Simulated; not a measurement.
# Pd2Cl4, HSE06: a self-consistent calculation at fixed positions

Program: an electronic-structure code (development build), plane waves with its own PAW datasets. The cell is strained, with displaced atoms. It was generated, and needn't be a real material.

## Input

Lengths are in Å, energies in eV and positions fractional. Keys for the starting density, mixing and convergence are left out.

```yaml
crystal:
  lattice:
    - [3.784965, -0.029662, 0.038892]
    - [-0.026003, 3.33119, 0.062727]
    - [0.112287, 0.206586, 11.628997]
  atoms:
    - { symbol: Pd, position: [0.980939, 0.430821, 0.998089], spin: 1.0 }
    - { symbol: Pd, position: [0.451742, 0.954742, 0.478416], spin: 1.0 }
    - { symbol: Cl, position: [0.115223, 0.014277, 0.14997] }
    - { symbol: Cl, position: [0.330302, 0.490893, 0.642308] }
    - { symbol: Cl, position: [0.615976, 0.401377, 0.358109] }
    - { symbol: Cl, position: [0.849842, 0.082004, 0.851931] }
kpoints:
  mp_grid: { grid: [3, 3, 1], shift: [0, 0, 0] }
magnetization:
  spin_polarized: true
scf:
  occupations: { method: cold, width: 0.0683 }
hamiltonian:
  pseudopotentials: { kind: paw }
  xc: hse06
basis:
  ecutwfc: 420
```

## Result

The hybrid ran on the mesh above. Its free energy and density were then corrected to a 5×5×2 mesh, by adding the change that a PBE run showed between the two meshes.

- Free energy: -18272.5476 eV per cell, -3045.4246 eV per atom (its zero depends on the PAW datasets)
- Valence electrons: 64
- k-points at the start of the run: 5
- Spin: collinear, with every site's spin moment under 0.01 μB

Electrons near each atom are the smooth valence density's integral over a sphere (radii in Å: Pd 1.40, Cl 1.28). The spheres may overlap, only waves up to 11 Å⁻¹ are summed, and the values aren't ionic charges.

| Atom | Electrons |
|---|---|
| Pd 1 | 17.22 |
| Pd 2 | 17.31 |
| Cl 3 | 6.20 |
| Cl 4 | 6.13 |
| Cl 5 | 6.39 |
| Cl 6 | 6.26 |

Long-wave Fourier components of the smooth valence density, as its integral over the cell times exp(-iG·r), in electrons:

| h k l | d, Å | Re | Im |
|---|---|---|---|
| 0 0 1 | 11.621 | -0.30 | -2.15 |
| 0 0 2 | 5.811 | 25.0 | 4.54 |
| 0 0 3 | 3.874 | 0.62 | -4.74 |
| 1 0 0 | 3.784 | 0.96 | -2.70 |
| 1 0 1 | 3.620 | 31.5 | 8.51 |
| 1 0 -1 | 3.577 | 32.2 | 4.21 |
| 0 1 0 | 3.329 | 0.89 | -6.70 |
| 0 1 1 | 3.232 | -13.9 | -11.1 |
| 1 0 2 | 3.201 | -9.54 | -6.24 |
| 0 1 -1 | 3.170 | -14.1 | -5.64 |
| 1 0 -2 | 3.142 | 10.0 | 2.39 |
| 0 1 2 | 2.936 | 2.01 | 2.19 |
| 0 0 4 | 2.905 | 9.33 | 6.67 |
| 0 1 -2 | 2.844 | -2.48 | -3.59 |

This state isn't known to be the ground state.
